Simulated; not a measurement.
# Au12Zn4, a composed functional: a self-consistent calculation at fixed positions

Program: an electronic-structure code (development build), plane waves with its own PAW datasets. The cell matches entry 1510520 of the Crystallography Open Database, at 0.986 times its volume per atom.

## Input

Lengths are in Å, energies in eV and positions fractional. Keys for the starting density, mixing and convergence are left out.

```yaml
crystal:
  lattice:
    - [8.28626125, 2.77950565, 0.0]
    - [8.28626125, -2.77950565, 0.0]
    - [0.0, 0.0, -5.56796942]
  atoms:
    - { symbol: Au, position: [0.5, 0.0, 0.75] }
    - { symbol: Au, position: [0.0, 0.5, 0.25] }
    - { symbol: Au, position: [0.5, 0.0, 0.25] }
    - { symbol: Au, position: [0.0, 0.5, 0.75] }
    - { symbol: Zn, position: [0.364, 0.364, 0.0] }
    - { symbol: Zn, position: [0.136, 0.136, 0.5] }
    - { symbol: Zn, position: [0.636, 0.636, 0.0] }
    - { symbol: Zn, position: [0.864, 0.864, 0.5] }
    - { symbol: Au, position: [0.166, 0.166, 0.0] }
    - { symbol: Au, position: [0.334, 0.334, 0.5] }
    - { symbol: Au, position: [0.834, 0.834, 0.0] }
    - { symbol: Au, position: [0.666, 0.666, 0.5] }
    - { symbol: Au, position: [0.19, 0.81, 0.69] }
    - { symbol: Au, position: [0.31, 0.69, 0.19] }
    - { symbol: Au, position: [0.81, 0.19, 0.31] }
    - { symbol: Au, position: [0.69, 0.31, 0.81] }
kpoints:
  mp_grid: { grid: [4, 4, 3], shift: [0.0, 0.0, 0.5] }
magnetization:
  spin_polarized: false
scf:
  occupations: { method: fermi_dirac }
  lower_state_search: "off"
hamiltonian:
  pseudopotentials: { kind: paw }
  xc: { exchange: { b88: 0.15, rpbe: 0.85 }, correlation: pbe }
basis:
  ecutwfc: 420
```

## Result

- Free energy: -171298.1525 eV per cell, -10706.1345 eV per atom (its zero depends on the PAW datasets)
- Energy extrapolated to zero smearing: -171298.0969 eV per cell
- Valence electrons: 276
- k-points at the start of the run: 14
- Spin: not polarised

Electrons near each atom are the smooth valence density's integral over a sphere (radii in Å: Au 1.40, Zn 1.40). The spheres may overlap, only waves up to 11 Å⁻¹ are summed, and the values aren't ionic charges.

| Atom | Electrons |
|---|---|
| Au 1 | 18.71 |
| Au 2 | 18.71 |
| Au 3 | 18.71 |
| Au 4 | 18.71 |
| Zn 5 | 11.33 |
| Zn 6 | 11.33 |
| Zn 7 | 11.33 |
| Zn 8 | 11.33 |
| Au 9 | 18.44 |
| Au 10 | 18.44 |
| Au 11 | 18.44 |
| Au 12 | 18.44 |
| Au 13 | 17.77 |
| Au 14 | 17.77 |
| Au 15 | 17.77 |
| Au 16 | 17.77 |

Long-wave Fourier components of the smooth valence density, as its integral over the cell times exp(-iG·r), in electrons:

| h k l | d, Å | Re | Im |
|---|---|---|---|
| 1 1 0 | 8.286 | -40.9 | 0.00 |
| 2 2 0 | 4.143 | 49.1 | 0.00 |
| 0 1 1 | 3.828 | -4.22 | 0.00 |
| 0 1 -1 | 3.828 | -4.22 | 0.00 |
| 1 0 1 | 3.828 | -4.22 | 0.00 |
| 1 0 -1 | 3.828 | -4.22 | 0.00 |
| 1 2 1 | 3.204 | -27.0 | 0.00 |
| 1 2 -1 | 3.204 | -27.0 | 0.00 |
| 2 1 1 | 3.204 | -27.0 | 0.00 |
| 2 1 -1 | 3.204 | -27.0 | 0.00 |
| 0 0 2 | 2.784 | 0.44 | 0.00 |
| 1 -1 0 | 2.780 | 0.44 | 0.00 |
| 3 3 0 | 2.762 | 56.3 | 0.00 |
| 1 1 2 | 2.639 | -13.4 | 0.00 |

This state isn't known to be the ground state.
